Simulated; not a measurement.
# InSb, HSE06 with spin-orbit coupling: a self-consistent calculation at fixed positions

Program: an electronic-structure code (development build), plane waves with its own PAW datasets. The cell is a known structure type with other elements put in, then strained and with its atoms displaced. It was generated, and needn't be a real material.

## Input

Lengths are in Å, energies in eV and positions fractional. Keys for the starting density, mixing and convergence are left out.

```yaml
crystal:
  lattice:
    - [-0.003932, 2.935028, 2.996189]
    - [2.956591, 0.036039, 2.956218]
    - [2.980596, 2.919062, 0.012035]
  atoms:
    - { symbol: In, position: [0.000414, 0.996991, 0.011445] }
    - { symbol: Sb, position: [0.427031, 0.599913, 0.49379] }
kpoints:
  mp_grid: { grid: [3, 3, 3], shift: [0, 0, 0] }
magnetization:
  noncollinear: true
  spin_orbit: true
scf:
  occupations: { method: fermi_dirac, width: 0.0125 }
hamiltonian:
  pseudopotentials: { kind: paw_fr }
  xc: hse06
basis:
  ecutwfc: 420
```

## Result

The hybrid ran on the mesh above. Its free energy and density were then corrected to a 5×5×5 mesh, by adding the change that a PBE run showed between the two meshes.

- Free energy: -12086.1239 eV per cell, -6043.0619 eV per atom (its zero depends on the PAW datasets)
- Valence electrons: 28
- k-points at the start of the run: 14
- Spin: spinor wavefunctions, with every site's spin moment under 0.01 μB

Electrons near each atom are the smooth valence density's integral over a sphere (radii in Å: In 1.40, Sb 1.40). The spheres may overlap, only waves up to 11 Å⁻¹ are summed, and the values aren't ionic charges.

| Atom | Electrons |
|---|---|
| In 1 | 11.50 |
| Sb 2 | 13.27 |

Long-wave Fourier components of the smooth valence density, as its integral over the cell times exp(-iG·r), in electrons:

| h k l | d, Å | Re | Im |
|---|---|---|---|
| 1 0 0 | 3.429 | -0.46 | -4.43 |
| 1 1 1 | 3.423 | -1.44 | 0.82 |
| 0 0 1 | 3.404 | -1.51 | -1.00 |
| 0 1 0 | 3.367 | 0.40 | 5.93 |
| 0 1 1 | 2.970 | 14.8 | -5.27 |
| 1 1 0 | 2.970 | 16.1 | -1.35 |
| 1 0 1 | 2.909 | 14.9 | 3.56 |
| 1 0 -1 | 2.110 | 10.7 | 2.85 |
| 2 1 1 | 2.097 | 10.9 | 1.67 |
| 1 2 1 | 2.090 | 9.54 | -4.41 |
| 1 1 2 | 2.086 | 11.1 | -1.20 |
| 1 -1 0 | 2.071 | 7.84 | 5.25 |
| 0 1 -1 | 2.060 | 9.70 | -3.28 |
| 2 1 0 | 1.800 | -0.79 | -1.48 |

This state isn't known to be the ground state.
